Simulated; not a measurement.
# Au4S8Na4, r2SCAN: a self-consistent calculation at fixed positions

Program: an electronic-structure code (development build), plane waves with its own PAW datasets. The cell is a known structure type with other elements put in, then strained and with its atoms displaced. It was generated, and needn't be a real material.

## Input

Lengths are in Å, energies in eV and positions fractional. Keys for the starting density, mixing and convergence are left out.

```yaml
crystal:
  lattice:
    - [6.845252, 0.042158, -0.015003]
    - [0.050498, 8.164567, -0.040517]
    - [-1.743459, -0.042042, 6.179856]
  atoms:
    - { symbol: Au, position: [0.210621, 0.632129, 0.000986] }
    - { symbol: Au, position: [0.781951, 0.120822, 0.484961] }
    - { symbol: Au, position: [0.75685, 0.368521, 0.983859] }
    - { symbol: Au, position: [0.217015, 0.872098, 0.523971] }
    - { symbol: S, position: [0.416369, 0.841546, 0.252133] }
    - { symbol: S, position: [0.586468, 0.343928, 0.250395] }
    - { symbol: S, position: [0.572775, 0.168935, 0.752982] }
    - { symbol: S, position: [0.403637, 0.662981, 0.746029] }
    - { symbol: Na, position: [0.25873, 0.361163, 0.486401] }
    - { symbol: Na, position: [0.72366, 0.864392, 0.012058] }
    - { symbol: Na, position: [0.728707, 0.647657, 0.531441] }
    - { symbol: Na, position: [0.296972, 0.12631, 0.001045] }
    - { symbol: S, position: [0.989959, 0.582874, 0.209818] }
    - { symbol: S, position: [0.015246, 0.079801, 0.283122] }
    - { symbol: S, position: [0.025913, 0.430787, 0.805154] }
    - { symbol: S, position: [0.971402, 0.932736, 0.718618] }
kpoints:
  mp_grid: { grid: [3, 3, 3], shift: [0.5, 0.5, 0.0] }
magnetization:
  spin_polarized: false
scf:
  occupations: { method: fermi_dirac }
  lower_state_search: "off"
hamiltonian:
  pseudopotentials: { kind: paw }
  xc: r2scan
basis:
  ecutwfc: 500
```

## Result

- Free energy: -65864.1635 eV per cell, -4116.5102 eV per atom (its zero depends on the PAW datasets)
- Energy extrapolated to zero smearing: -65864.1625 eV per cell
- Valence electrons: 160
- k-points at the start of the run: 14
- Spin: not polarised

Electrons near each atom are the smooth valence density's integral over a sphere (radii in Å: Au 1.40, S 1.32, Na 1.40). The spheres may overlap, only waves up to 11 Å⁻¹ are summed, and the values aren't ionic charges.

| Atom | Electrons |
|---|---|
| Au 1 | 18.08 |
| Au 2 | 17.96 |
| Au 3 | 17.95 |
| Au 4 | 17.91 |
| S 5 | 5.27 |
| S 6 | 5.34 |
| S 7 | 5.34 |
| S 8 | 5.38 |
| Na 9 | 8.24 |
| Na 10 | 8.23 |
| Na 11 | 8.22 |
| Na 12 | 8.26 |
| S 13 | 5.32 |
| S 14 | 5.34 |
| S 15 | 5.41 |
| S 16 | 5.41 |

Long-wave Fourier components of the smooth valence density, as its integral over the cell times exp(-iG·r), in electrons:

| h k l | d, Å | Re | Im |
|---|---|---|---|
| 0 1 0 | 8.164 | 2.00 | 1.19 |
| 1 0 0 | 6.584 | 9.07 | 0.04 |
| 0 0 1 | 6.176 | 1.15 | 2.59 |
| 1 0 -1 | 5.283 | -3.88 | 0.56 |
| 1 1 0 | 5.148 | 28.2 | 3.90 |
| 1 -1 0 | 5.102 | -28.2 | -2.10 |
| 0 1 -1 | 4.949 | -24.1 | 0.94 |
| 0 1 1 | 4.902 | -29.2 | -1.75 |
| 1 1 -1 | 4.468 | -10.4 | 0.46 |
| 1 -1 -1 | 4.403 | -15.7 | -3.72 |
| 0 2 0 | 4.082 | -4.45 | -0.18 |
| 1 0 1 | 3.992 | -2.19 | 0.53 |
| 1 -1 1 | 3.588 | -13.8 | -5.19 |
| 1 1 1 | 3.585 | -11.4 | 3.22 |

This state isn't known to be the ground state.
